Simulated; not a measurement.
# Pd3, a composed functional: a self-consistent calculation at fixed positions

Program: an electronic-structure code (development build), plane waves with its own PAW datasets. The cell is a crystal's, with a point defect. It was generated, and needn't be a real material.

## Input

Lengths are in Å, energies in eV and positions fractional. Keys for the starting density, mixing and convergence are left out.

```yaml
crystal:
  lattice:
    - [4.097496, -0.004203, 0.027986]
    - [-0.004203, 4.13726, -0.000311]
    - [0.027986, -0.000311, 4.155029]
  atoms:
    - { symbol: Pd, position: [0.946976, 0.490419, 0.447548] }
    - { symbol: Pd, position: [0.45225, 0.018212, 0.558976] }
    - { symbol: Pd, position: [0.530491, 0.524956, 0.07997] }
kpoints:
  mp_grid: { grid: [5, 4, 4], shift: [0.5, 0.0, 0.0] }
magnetization:
  spin_polarized: false
scf:
  occupations: { method: fermi_dirac }
  lower_state_search: "off"
hamiltonian:
  pseudopotentials: { kind: paw }
  xc: { exchange: r2scan, correlation: pbe }
basis:
  ecutwfc: 500
```

## Result

- Free energy: -20952.5821 eV per cell, -6984.1940 eV per atom (its zero depends on the PAW datasets)
- Energy extrapolated to zero smearing: -20952.4902 eV per cell
- Valence electrons: 54
- k-points at the start of the run: 42
- Spin: not polarised

Electrons near each atom are the smooth valence density's integral over a sphere (radii in Å: Pd 1.40). The spheres may overlap, only waves up to 11 Å⁻¹ are summed, and the values aren't ionic charges.

| Atom | Electrons |
|---|---|
| Pd 1 | 17.16 |
| Pd 2 | 16.98 |
| Pd 3 | 17.16 |

Long-wave Fourier components of the smooth valence density, as its integral over the cell times exp(-iG·r), in electrons:

| h k l | d, Å | Re | Im |
|---|---|---|---|
| 0 0 1 | 4.155 | -14.2 | -6.33 |
| 0 1 0 | 4.137 | -13.9 | -0.27 |
| 1 0 0 | 4.097 | -13.9 | 3.16 |
| 1 0 1 | 2.937 | -6.39 | -0.52 |
| 0 1 -1 | 2.932 | -10.8 | -9.84 |
| 0 1 1 | 2.932 | -8.54 | 16.7 |
| 1 -1 0 | 2.914 | -9.95 | -8.07 |
| 1 1 0 | 2.908 | -10.9 | -10.3 |
| 1 0 -1 | 2.898 | -13.1 | 3.50 |
| 1 -1 1 | 2.397 | 25.3 | 0.94 |
| 1 1 1 | 2.393 | 22.5 | -2.58 |
| 1 -1 -1 | 2.375 | 24.2 | 10.3 |
| 1 1 -1 | 2.372 | 26.4 | 6.93 |
| 0 0 2 | 2.077 | 16.3 | -7.18 |

This state isn't known to be the ground state.
